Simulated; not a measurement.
# NaSe2, revPBE0: a self-consistent calculation at fixed positions

Program: an electronic-structure code (development build), plane waves with its own PAW datasets. The cell is a crystal's, with a point defect. It was generated, and needn't be a real material.

## Input

Lengths are in Å, energies in eV and positions fractional. Keys for the starting density, mixing and convergence are left out.

```yaml
crystal:
  lattice:
    - [2.020432, 3.217927, -0.134376]
    - [-1.902665, 3.149935, 0.014759]
    - [-0.301926, -2.244254, 6.815467]
  atoms:
    - { symbol: Na, position: [0.976501, 0.969399, 0.98558] }
    - { symbol: Se, position: [0.266055, 0.216952, 0.714995] }
    - { symbol: Se, position: [0.705393, 0.754519, 0.260961] }
kpoints:
  mp_grid: { grid: [3, 3, 2], shift: [0, 0, 0] }
magnetization:
  spin_polarized: false
scf:
  occupations: { method: fermi_dirac }
hamiltonian:
  pseudopotentials: { kind: paw }
  xc: revpbe0
basis:
  ecutwfc: 420
```

## Result

The hybrid ran on the mesh above. Its free energy and density were then corrected to a 6×6×3 mesh, by adding the change that a revPBE run showed between the two meshes.

- Free energy: -12433.7918 eV per cell, -4144.5973 eV per atom (its zero depends on the PAW datasets)
- Valence electrons: 41
- k-points at the start of the run: 10
- Spin: not polarised

Electrons near each atom are the smooth valence density's integral over a sphere (radii in Å: Na 1.40, Se 1.40). The spheres may overlap, only waves up to 11 Å⁻¹ are summed, and the values aren't ionic charges.

| Atom | Electrons |
|---|---|
| Na 1 | 8.39 |
| Se 2 | 14.60 |
| Se 3 | 14.60 |

Long-wave Fourier components of the smooth valence density, as its integral over the cell times exp(-iG·r), in electrons:

| h k l | d, Å | Re | Im |
|---|---|---|---|
| 0 0 1 | 6.758 | 3.99 | 0.43 |
| 0 0 2 | 3.379 | -14.9 | -2.06 |
| 1 0 -1 | 3.294 | -14.7 | 0.09 |
| 1 0 0 | 3.293 | 2.45 | 0.62 |
| 0 1 0 | 3.265 | 9.40 | 1.55 |
| 1 1 -1 | 3.159 | 11.4 | 2.19 |
| 0 1 -1 | 3.083 | -15.3 | 0.38 |
| 1 1 0 | 3.005 | -15.1 | -1.64 |
| 0 1 1 | 2.815 | 25.9 | 5.09 |
| 1 1 -2 | 2.737 | 25.3 | 1.55 |
| 1 0 -2 | 2.712 | 15.5 | -0.77 |
| 1 0 1 | 2.711 | 25.9 | 4.79 |
| 0 1 -2 | 2.497 | 9.25 | -0.12 |
| 1 1 1 | 2.462 | 6.77 | 2.86 |

This state isn't known to be the ground state.
